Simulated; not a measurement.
# Cr12, PBE: a self-consistent calculation at fixed positions

Program: an electronic-structure code (development build), plane waves with its own PAW datasets. The cell is a known structure type with other elements put in, then strained and with its atoms displaced. It was generated, and needn't be a real material.

## Input

Lengths are in Å, energies in eV and positions fractional. Keys for the starting density, mixing and convergence are left out.

```yaml
crystal:
  lattice:
    - [4.899054, -0.025521, 0.004813]
    - [-2.471629, 4.244486, 0.03413]
    - [0.007879, 0.069061, 7.692978]
  atoms:
    - { symbol: Cr, position: [0.820917, 0.689152, 0.216262] }
    - { symbol: Cr, position: [0.128045, 0.809913, 0.72863] }
    - { symbol: Cr, position: [0.36605, 0.156232, 0.243421] }
    - { symbol: Cr, position: [0.159833, 0.294816, 0.761082] }
    - { symbol: Cr, position: [0.877817, 0.17115, 0.23503] }
    - { symbol: Cr, position: [0.647089, 0.832253, 0.718362] }
    - { symbol: Cr, position: [0.391031, 0.693019, 0.032462] }
    - { symbol: Cr, position: [0.633154, 0.319675, 0.560005] }
    - { symbol: Cr, position: [0.380636, 0.688983, 0.438628] }
    - { symbol: Cr, position: [0.689907, 0.356642, 0.921655] }
    - { symbol: Cr, position: [0.055773, 0.999773, 0.990205] }
    - { symbol: Cr, position: [0.957594, 0.944124, 0.475213] }
kpoints:
  mp_grid: { grid: [4, 4, 3], shift: [0.0, 0.0, 0.5] }
magnetization:
  spin_polarized: false
scf:
  occupations: { method: fermi_dirac }
  lower_state_search: "off"
hamiltonian:
  pseudopotentials: { kind: paw }
  xc: pbe
basis:
  ecutwfc: 420
```

## Result

- Free energy: -40526.9321 eV per cell, -3377.2443 eV per atom (its zero depends on the PAW datasets)
- Energy extrapolated to zero smearing: -40526.6084 eV per cell
- Valence electrons: 168
- k-points at the start of the run: 26
- Spin: not polarised

Electrons near each atom are the smooth valence density's integral over a sphere (radii in Å: Cr 1.40). The spheres may overlap, only waves up to 11 Å⁻¹ are summed, and the values aren't ionic charges.

| Atom | Electrons |
|---|---|
| Cr 1 | 14.11 |
| Cr 2 | 13.97 |
| Cr 3 | 13.81 |
| Cr 4 | 13.95 |
| Cr 5 | 13.88 |
| Cr 6 | 13.95 |
| Cr 7 | 13.28 |
| Cr 8 | 13.27 |
| Cr 9 | 13.35 |
| Cr 10 | 13.30 |
| Cr 11 | 14.22 |
| Cr 12 | 14.10 |

Long-wave Fourier components of the smooth valence density, as its integral over the cell times exp(-iG·r), in electrons:

| h k l | d, Å | Re | Im |
|---|---|---|---|
| 0 0 1 | 7.692 | 1.28 | 2.16 |
| 1 -1 0 | 4.259 | 19.0 | -3.63 |
| 0 1 0 | 4.231 | 16.0 | 6.54 |
| 1 0 0 | 4.221 | 5.36 | 4.11 |
| 0 0 2 | 3.846 | -9.85 | -3.45 |
| 1 -1 -1 | 3.737 | 2.34 | 0.70 |
| 0 1 1 | 3.735 | -6.17 | -8.90 |
| 1 0 1 | 3.717 | 10.3 | -2.99 |
| 1 -1 1 | 3.715 | -1.42 | -5.36 |
| 1 0 -1 | 3.684 | -1.83 | -4.67 |
| 0 1 -1 | 3.680 | 0.67 | 0.00 |
| 0 1 2 | 2.871 | -0.47 | 5.60 |
| 1 -1 -2 | 2.864 | -1.32 | -0.03 |
| 1 0 2 | 2.858 | -5.09 | 1.45 |

This state isn't known to be the ground state.
